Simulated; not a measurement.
# Te6P2S6, LDA: a self-consistent calculation at fixed positions

Program: an electronic-structure code (development build), plane waves with its own PAW datasets. The cell is a known structure type with other elements put in, then strained and with its atoms displaced. It was generated, and needn't be a real material.

## Input

Lengths are in Å, energies in eV and positions fractional. Keys for the starting density, mixing and convergence are left out.

```yaml
crystal:
  lattice:
    - [5.51662, 3.392089, 3.210576]
    - [-5.606462, 3.483984, 3.278764]
    - [0.034662, -6.509455, 2.852334]
  atoms:
    - { symbol: Te, position: [0.515987, 0.295064, 0.939673] }
    - { symbol: Te, position: [0.926729, 0.503709, 0.26923] }
    - { symbol: Te, position: [0.293929, 0.886586, 0.512684] }
    - { symbol: Te, position: [0.418757, 0.780225, 0.962909] }
    - { symbol: Te, position: [0.773123, 0.999906, 0.416849] }
    - { symbol: Te, position: [0.956075, 0.418161, 0.791879] }
    - { symbol: P, position: [0.976511, 0.98751, 0.989173] }
    - { symbol: P, position: [0.46868, 0.497176, 0.463469] }
    - { symbol: S, position: [0.555318, 0.24888, 0.259304] }
    - { symbol: S, position: [0.251953, 0.615363, 0.303214] }
    - { symbol: S, position: [0.273151, 0.269092, 0.599946] }
    - { symbol: S, position: [0.776466, 0.750737, 0.072372] }
    - { symbol: S, position: [0.766523, 0.052921, 0.787288] }
    - { symbol: S, position: [0.069951, 0.807109, 0.760959] }
kpoints:
  mp_grid: { grid: [3, 3, 3], shift: [0.5, 0.5, 0.0] }
magnetization:
  spin_polarized: false
scf:
  occupations: { method: fermi_dirac, width: 0.0103 }
  lower_state_search: "off"
hamiltonian:
  pseudopotentials: { kind: paw }
  xc: lda
basis:
  ecutwfc: 420
```

## Result

- Free energy: -47624.8931 eV per cell, -3401.7781 eV per atom (its zero depends on the PAW datasets)
- Energy extrapolated to zero smearing: -47624.8916 eV per cell
- Valence electrons: 142
- k-points at the start of the run: 14
- Spin: not polarised

Electrons near each atom are the smooth valence density's integral over a sphere (radii in Å: Te 1.40, P 1.39, S 1.32). The spheres may overlap, only waves up to 11 Å⁻¹ are summed, and the values aren't ionic charges.

| Atom | Electrons |
|---|---|
| Te 1 | 14.12 |
| Te 2 | 14.14 |
| Te 3 | 14.37 |
| Te 4 | 14.00 |
| Te 5 | 13.98 |
| Te 6 | 13.90 |
| P 7 | 4.79 |
| P 8 | 4.38 |
| S 9 | 5.35 |
| S 10 | 5.91 |
| S 11 | 5.14 |
| S 12 | 5.26 |
| S 13 | 5.47 |
| S 14 | 5.35 |

Long-wave Fourier components of the smooth valence density, as its integral over the cell times exp(-iG·r), in electrons:

| h k l | d, Å | Re | Im |
|---|---|---|---|
| 0 1 0 | 6.912 | -0.65 | 4.57 |
| 1 0 0 | 6.797 | -1.52 | 4.36 |
| 0 0 1 | 6.542 | 2.59 | 2.47 |
| 0 1 -1 | 5.725 | -22.0 | -7.32 |
| 1 0 -1 | 5.647 | -21.1 | 6.85 |
| 1 -1 0 | 5.561 | -29.7 | -1.00 |
| 1 1 -1 | 4.529 | -8.89 | -6.62 |
| 1 1 0 | 4.351 | 2.15 | 2.98 |
| 1 -1 1 | 4.242 | 1.77 | -5.72 |
| 1 -1 -1 | 4.232 | 2.66 | -4.56 |
| 0 1 1 | 4.149 | -6.65 | 1.58 |
| 1 0 1 | 4.129 | -1.50 | 6.48 |
| 0 2 -1 | 3.546 | -11.3 | 15.3 |
| 2 0 -1 | 3.479 | 31.5 | -11.2 |

This state isn't known to be the ground state.
